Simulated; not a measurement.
# Na3F3O3Mo, PBE: a self-consistent calculation at fixed positions

Program: an electronic-structure code (development build), plane waves with its own PAW datasets. The cell matches entry 1532726 of the Crystallography Open Database, at 0.994 times its volume per atom.

## Input

Lengths are in Å, energies in eV and positions fractional. Keys for the starting density, mixing and convergence are left out.

```yaml
crystal:
  lattice:
    - [0.0, -3.207573, 4.6145]
    - [2.710279, -1.715492, -4.6145]
    - [5.826361, 0.0, 0.0]
  atoms:
    - { symbol: Na, position: [0.2275, 0.455, 0.3175] }
    - { symbol: F, position: [0.8246, 0.9566, 0.6908] }
    - { symbol: F, position: [0.3526, 0.1772, 0.6908] }
    - { symbol: F, position: [0.132, 0.4846, 0.6908] }
    - { symbol: O, position: [0.2542, 0.1548, 0.1533] }
    - { symbol: O, position: [0.6919, 0.9461, 0.1533] }
    - { symbol: O, position: [0.9006, 0.5925, 0.1533] }
    - { symbol: Mo, position: [0.0, 0.0, 0.0] }
    - { symbol: Na, position: [0.7349, 0.4698, 0.7953] }
    - { symbol: Na, position: [0.51, 0.02, 0.47] }
kpoints:
  mp_grid: { grid: [4, 5, 4], shift: [0.0, 0.5, 0.0] }
magnetization:
  spin_polarized: false
scf:
  occupations: { method: fermi_dirac }
  lower_state_search: "off"
hamiltonian:
  pseudopotentials: { kind: paw }
  xc: pbe
basis:
  ecutwfc: 420
```

## Result

- Free energy: -13551.2930 eV per cell, -1355.1293 eV per atom (its zero depends on the PAW datasets)
- Energy extrapolated to zero smearing: -13551.2930 eV per cell
- Valence electrons: 80
- k-points at the start of the run: 42
- Spin: not polarised

Electrons near each atom are the smooth valence density's integral over a sphere (radii in Å: Na 1.40, F 0.96, O 0.95, Mo 1.40). The spheres may overlap, only waves up to 11 Å⁻¹ are summed, and the values aren't ionic charges.

| Atom | Electrons |
|---|---|
| Na 1 | 8.40 |
| F 2 | 6.74 |
| F 3 | 6.74 |
| F 4 | 6.74 |
| O 5 | 5.74 |
| O 6 | 5.74 |
| O 7 | 5.74 |
| Mo 8 | 14.10 |
| Na 9 | 8.37 |
| Na 10 | 8.43 |

Long-wave Fourier components of the smooth valence density, as its integral over the cell times exp(-iG·r), in electrons:

| h k l | d, Å | Re | Im |
|---|---|---|---|
| 0 0 1 | 4.839 | 4.19 | 3.48 |
| 1 -1 0 | 4.614 | 8.63 | 0.80 |
| 0 1 1 | 4.614 | 8.63 | 0.80 |
| 1 0 0 | 4.614 | 8.63 | -0.80 |
| 1 -1 -1 | 4.042 | 8.49 | -8.58 |
| 0 1 0 | 4.042 | 8.49 | -8.58 |
| 1 0 1 | 4.042 | 8.49 | 8.58 |
| 0 1 2 | 2.909 | 20.2 | -5.93 |
| 1 0 -1 | 2.909 | 20.2 | 5.93 |
| 1 -1 1 | 2.909 | 20.2 | -5.93 |
| 1 1 1 | 2.810 | 14.8 | -1.94 |
| 1 -2 -1 | 2.810 | 14.8 | -1.94 |
| 2 -1 0 | 2.810 | 14.8 | 1.94 |
| 0 1 -1 | 2.494 | -1.26 | 4.48 |

This state isn't known to be the ground state.
